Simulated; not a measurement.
# Sm2P2, r2SCAN: a self-consistent calculation at fixed positions

Program: an electronic-structure code (development build), plane waves with its own PAW datasets. The cell is a known structure type with other elements put in, at an estimated volume. It was generated, and needn't be a real material.

## Input

Lengths are in Å, energies in eV and positions fractional. Keys for the starting density, mixing and convergence are left out.

```yaml
crystal:
  lattice:
    - [5.8101839, 2.90509195, 2.90509195]
    - [2.90509195, 5.8101839, 2.90509195]
    - [2.90509195, 2.90509195, 5.8101839]
  atoms:
    - { symbol: Sm, position: [0.0, 0.0, 0.0], spin: 5.0 }
    - { symbol: Sm, position: [0.5, 0.5, 0.5], spin: -5.0 }
    - { symbol: P, position: [0.25, 0.25, 0.25] }
    - { symbol: P, position: [0.75, 0.75, 0.75] }
kpoints:
  mp_grid: { grid: [5, 5, 5], shift: [0.0, 0.0, 0.0] }
magnetization:
  spin_polarized: true
scf:
  occupations: { method: fermi_dirac, width: 0.0426 }
hamiltonian:
  pseudopotentials: { kind: paw }
  xc: r2scan
basis:
  ecutwfc: 500
```

## Result

- Free energy: -18040.7847 eV per cell, -4510.1962 eV per atom (its zero depends on the PAW datasets)
- Energy extrapolated to zero smearing: -18040.7746 eV per cell
- Valence electrons: 42
- k-points at the start of the run: 63 (the crystal's symmetry wasn't imposed)
- Spin: collinear
- Total spin moment of the cell: about 0.0 μB

Electrons near each atom are the smooth valence density's integral over a sphere (radii in Å: Sm 1.40, P 1.39). The spheres may overlap, only waves up to 11 Å⁻¹ are summed, and the values aren't ionic charges. The spin moments are the program's own, from other spheres that don't overlap.

| Atom | Electrons | Spin moment, μB |
|---|---|---|
| Sm 1 | 13.64 | 5.26 |
| Sm 2 | 13.64 | -5.26 |
| P 3 | 4.60 | 0.00 |
| P 4 | 4.60 | 0.00 |

Long-wave Fourier components of the smooth valence density, as its integral over the cell times exp(-iG·r), in electrons:

| h k l | d, Å | Re | Im |
|---|---|---|---|
| 0 1 1 | 3.354 | 14.5 | 0.00 |
| 1 0 1 | 3.354 | 14.5 | 0.00 |
| 1 1 0 | 3.354 | 14.5 | 0.00 |
| 2 2 2 | 3.354 | 14.5 | 0.00 |
| 1 1 2 | 2.905 | 20.2 | 0.00 |
| 1 2 1 | 2.905 | 20.2 | 0.00 |
| 2 1 1 | 2.905 | 20.2 | 0.00 |
| 2 2 3 | 2.236 | -0.03 | 0.00 |
| 3 2 2 | 2.236 | 0.03 | 0.00 |
| 1 0 -1 | 2.054 | 11.4 | 0.00 |
| 1 -1 0 | 2.054 | 11.4 | 0.00 |
| 0 1 -1 | 2.054 | 11.4 | 0.00 |
| 2 3 3 | 2.054 | 11.4 | 0.00 |
| 3 2 3 | 2.054 | 11.3 | 0.00 |

This state isn't known to be the ground state. An open f shell has many self-consistent states, and a run often ends in a higher one.
